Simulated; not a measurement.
# BaP2Re2, r2SCAN: a self-consistent calculation at fixed positions

Program: an electronic-structure code (development build), plane waves with its own PAW datasets. The cell is a known structure type with other elements put in, then strained and with its atoms displaced. It was generated, and needn't be a real material.

## Input

Lengths are in Å, energies in eV and positions fractional. Keys for the starting density, mixing and convergence are left out.

```yaml
crystal:
  lattice:
    - [-0.007404, 3.958089, -0.012136]
    - [3.909417, -0.007404, 0.016003]
    - [1.92467, 1.995315, -6.471294]
  atoms:
    - { symbol: Ba, position: [0.9498, 0.989903, 0.993418] }
    - { symbol: P, position: [0.369219, 0.335423, 0.288019] }
    - { symbol: P, position: [0.638965, 0.66199, 0.723458] }
    - { symbol: Re, position: [0.745172, 0.261341, 0.473277] }
    - { symbol: Re, position: [0.257162, 0.751468, 0.476255] }
kpoints:
  mp_grid: { grid: [5, 5, 3], shift: [0.0, 0.0, 0.0] }
magnetization:
  spin_polarized: false
scf:
  occupations: { method: tetrahedron }
  lower_state_search: "off"
hamiltonian:
  pseudopotentials: { kind: paw }
  xc: r2scan
basis:
  ecutwfc: 500
```

## Result

- Free energy: -29246.7792 eV per cell, -5849.3558 eV per atom (its zero depends on the PAW datasets)
- Valence electrons: 50
- k-points at the start of the run: 38
- Spin: not polarised

Electrons near each atom are the smooth valence density's integral over a sphere (radii in Å: Ba 1.40, P 1.39, Re 1.40). The spheres may overlap, only waves up to 11 Å⁻¹ are summed, and the values aren't ionic charges.

| Atom | Electrons |
|---|---|
| Ba 1 | 7.41 |
| P 2 | 5.55 |
| P 3 | 4.78 |
| Re 4 | 13.99 |
| Re 5 | 13.98 |

Long-wave Fourier components of the smooth valence density, as its integral over the cell times exp(-iG·r), in electrons:

| h k l | d, Å | Re | Im |
|---|---|---|---|
| 0 0 1 | 6.473 | -19.8 | -3.77 |
| 1 0 1 | 3.792 | 2.29 | 2.11 |
| 1 0 0 | 3.779 | 0.27 | 1.62 |
| 0 1 0 | 3.751 | 1.42 | 0.29 |
| 0 1 1 | 3.734 | 1.30 | 0.69 |
| 0 0 2 | 3.236 | 16.8 | 6.17 |
| 1 0 2 | 2.926 | 5.09 | 0.66 |
| 0 1 -1 | 2.909 | 6.91 | 0.08 |
| 1 0 -1 | 2.908 | 6.37 | 0.80 |
| 0 1 2 | 2.886 | 5.50 | 0.24 |
| 1 -1 0 | 2.787 | -9.25 | 0.10 |
| 1 1 1 | 2.776 | -9.31 | -0.69 |
| 1 -1 1 | 2.569 | 14.8 | 3.36 |
| 1 1 0 | 2.553 | 15.1 | 0.27 |

This state isn't known to be the ground state.
